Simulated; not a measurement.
# Sn2PrPt2, r2SCAN: a self-consistent calculation at fixed positions

Program: an electronic-structure code (development build), plane waves with its own PAW datasets. The cell is a known structure type with other elements put in, then strained and with its atoms displaced. It was generated, and needn't be a real material.

## Input

Lengths are in Å, energies in eV and positions fractional. Keys for the starting density, mixing and convergence are left out.

```yaml
crystal:
  lattice:
    - [-0.007846, 4.510085, 0.064912]
    - [4.515344, -0.007846, -0.016594]
    - [2.272876, 2.1763, -5.341397]
  atoms:
    - { symbol: Sn, position: [0.346127, 0.388418, 0.236513] }
    - { symbol: Sn, position: [0.660911, 0.613318, 0.726531] }
    - { symbol: Pr, position: [0.977248, 0.029304, 0.983758] }
    - { symbol: Pt, position: [0.805796, 0.294812, 0.458496] }
    - { symbol: Pt, position: [0.226855, 0.779504, 0.517942] }
kpoints:
  mp_grid: { grid: [4, 4, 4], shift: [0.5, 0.5, 0.5] }
magnetization:
  spin_polarized: false
scf:
  occupations: { method: methfessel_paxton, width: 0.0938 }
  lower_state_search: standard
hamiltonian:
  pseudopotentials: { kind: paw }
  xc: r2scan
basis:
  ecutwfc: 500
```

## Result

- Free energy: -44100.6358 eV per cell, -8820.1272 eV per atom (its zero depends on the PAW datasets)
- Energy extrapolated to zero smearing: -44100.6346 eV per cell
- Valence electrons: 77
- k-points at the start of the run: 32
- Spin: not polarised

Electrons near each atom are the smooth valence density's integral over a sphere (radii in Å: Sn 1.40, Pr 1.40, Pt 1.40). The spheres may overlap, only waves up to 11 Å⁻¹ are summed, and the values aren't ionic charges.

| Atom | Electrons |
|---|---|
| Sn 1 | 12.69 |
| Sn 2 | 12.68 |
| Pr 3 | 10.32 |
| Pt 4 | 17.28 |
| Pt 5 | 17.20 |

Long-wave Fourier components of the smooth valence density, as its integral over the cell times exp(-iG·r), in electrons:

| h k l | d, Å | Re | Im |
|---|---|---|---|
| 0 0 1 | 5.364 | -21.1 | -1.32 |
| 1 0 0 | 4.199 | 3.44 | 0.72 |
| 0 1 1 | 4.172 | -8.56 | -1.47 |
| 0 1 0 | 4.151 | -9.06 | -1.07 |
| 1 0 1 | 4.115 | -10.6 | 0.44 |
| 1 -1 0 | 3.196 | -0.30 | -1.30 |
| 1 1 1 | 3.185 | 0.84 | 7.88 |
| 1 0 -1 | 2.841 | 9.57 | -0.06 |
| 0 1 2 | 2.813 | 23.6 | 2.27 |
| 0 1 -1 | 2.793 | 19.5 | -4.11 |
| 1 -1 -1 | 2.776 | 18.8 | 2.80 |
| 1 0 2 | 2.764 | 10.9 | 3.46 |
| 1 1 0 | 2.757 | 21.1 | -6.52 |
| 1 1 2 | 2.721 | 24.9 | -2.75 |

This state isn't known to be the ground state.
